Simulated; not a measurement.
# Fe2AlB2, a composed functional: a self-consistent calculation at fixed positions

Program: an electronic-structure code (development build), plane waves with its own PAW datasets. The cell matches entry 4343330 of the Crystallography Open Database, at 1.012 times its volume per atom.

## Input

Lengths are in Å, energies in eV and positions fractional. Keys for the starting density, mixing and convergence are left out.

```yaml
crystal:
  lattice:
    - [2.93309, 0.0, 0.0]
    - [1.466545, -5.52099, 0.0]
    - [0.0, 0.0, -2.867435]
  atoms:
    - { symbol: Fe, position: [0.14596, 0.70808, 0.0] }
    - { symbol: Fe, position: [0.85404, 0.29192, 0.0] }
    - { symbol: Al, position: [0.5, 0.0, 0.5] }
    - { symbol: B, position: [0.7068, 0.5864, 0.5] }
    - { symbol: B, position: [0.2932, 0.4136, 0.5] }
kpoints:
  mp_grid: { grid: [6, 3, 6], shift: [0.0, 0.5, 0.0] }
magnetization:
  spin_polarized: false
scf:
  occupations: { method: fermi_dirac }
  lower_state_search: "off"
hamiltonian:
  pseudopotentials: { kind: paw }
  xc: { exchange: r2scan, correlation: pbe }
basis:
  ecutwfc: 500
```

## Result

- Free energy: -9824.7830 eV per cell, -1964.9566 eV per atom (its zero depends on the PAW datasets)
- Energy extrapolated to zero smearing: -9824.7013 eV per cell
- Valence electrons: 41
- k-points at the start of the run: 40
- Spin: not polarised

Electrons near each atom are the smooth valence density's integral over a sphere (radii in Å: Fe 1.40, Al 1.40, B 1.15). The spheres may overlap, only waves up to 11 Å⁻¹ are summed, and the values aren't ionic charges.

| Atom | Electrons |
|---|---|
| Fe 1 | 16.42 |
| Fe 2 | 16.42 |
| Al 3 | 2.53 |
| B 4 | 3.43 |
| B 5 | 3.43 |

Long-wave Fourier components of the smooth valence density, as its integral over the cell times exp(-iG·r), in electrons:

| h k l | d, Å | Re | Im |
|---|---|---|---|
| 0 1 0 | 5.521 | -9.66 | 0.00 |
| 0 0 1 | 2.867 | 19.5 | 0.00 |
| 1 0 0 | 2.835 | 12.4 | 0.00 |
| 1 1 0 | 2.835 | 12.4 | 0.00 |
| 0 2 0 | 2.760 | -17.4 | 0.00 |
| 0 1 1 | 2.545 | -3.76 | 0.00 |
| 0 1 -1 | 2.545 | -3.76 | 0.00 |
| 1 2 0 | 2.294 | -16.4 | 0.00 |
| 1 -1 0 | 2.294 | -16.4 | 0.00 |
| 1 0 1 | 2.016 | 10.4 | 0.00 |
| 1 0 -1 | 2.016 | 10.4 | 0.00 |
| 1 1 1 | 2.016 | 10.4 | 0.00 |
| 1 1 -1 | 2.016 | 10.4 | 0.00 |
| 0 2 1 | 1.989 | -14.7 | 0.00 |

This state isn't known to be the ground state.
